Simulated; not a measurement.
# Se2YRb, a composed functional: a self-consistent calculation at fixed positions

Program: an electronic-structure code (development build), plane waves with its own PAW datasets. The cell is a known structure type with other elements put in, at an estimated volume, with no exact symmetry. It was generated, and needn't be a real material.

## Input

Lengths are in Å, energies in eV and positions fractional. Keys for the starting density, mixing and convergence are left out.

```yaml
crystal:
  lattice:
    - [2.11259334, 3.66066706, 0.00012323]
    - [-2.11125599, 3.65989536, -0.00205249]
    - [0.00356256, -2.44223862, 7.77562351]
  atoms:
    - { symbol: Se, position: [0.212519, 0.265831, 0.690239] }
    - { symbol: Se, position: [0.706614, 0.809172, 0.271654] }
    - { symbol: "Y", position: [0.51355, 0.463699, 0.52894] }
    - { symbol: Rb, position: [0.042437, 0.984468, 0.991832] }
kpoints:
  mp_grid: { grid: [5, 5, 3], shift: [0.0, 0.0, 0.0] }
magnetization:
  spin_polarized: false
scf:
  occupations: { method: fermi_dirac }
  lower_state_search: "off"
hamiltonian:
  pseudopotentials: { kind: paw }
  xc:
    exchange: { pbe: { weight: 1.0, kappa: 0.719, mu: 0.2663 } }
    correlation: pbesol
basis:
  ecutwfc: 420
```

## Result

- Free energy: -18180.9069 eV per cell, -4545.2267 eV per atom (its zero depends on the PAW datasets)
- Energy extrapolated to zero smearing: -18180.9068 eV per cell
- Valence electrons: 52
- k-points at the start of the run: 38
- Spin: not polarised

Electrons near each atom are the smooth valence density's integral over a sphere (radii in Å: Se 1.40, Y 1.40, Rb 1.40). The spheres may overlap, only waves up to 11 Å⁻¹ are summed, and the values aren't ionic charges.

| Atom | Electrons |
|---|---|
| Se 1 | 15.27 |
| Se 2 | 15.04 |
| Y 3 | 8.85 |
| Rb 4 | 7.50 |

Long-wave Fourier components of the smooth valence density, as its integral over the cell times exp(-iG·r), in electrons:

| h k l | d, Å | Re | Im |
|---|---|---|---|
| 0 0 1 | 7.775 | -9.17 | 1.07 |
| 0 0 2 | 3.888 | -9.83 | -7.02 |
| 1 1 -1 | 3.616 | 2.46 | -3.45 |
| 1 0 0 | 3.615 | -1.71 | -0.95 |
| 0 1 0 | 3.613 | 2.24 | -1.75 |
| 1 1 0 | 3.492 | -12.9 | -0.36 |
| 0 1 -1 | 3.491 | -11.8 | 11.0 |
| 1 0 -1 | 3.491 | -12.1 | -4.08 |
| 1 1 -2 | 3.101 | 29.1 | -3.12 |
| 1 0 1 | 3.100 | 29.8 | 5.63 |
| 0 1 1 | 3.097 | 30.3 | -1.49 |
| 0 1 -2 | 2.880 | 6.78 | -6.45 |
| 1 1 1 | 2.879 | 6.66 | 0.76 |
| 1 0 -2 | 2.878 | 9.66 | -2.61 |

This state isn't known to be the ground state.
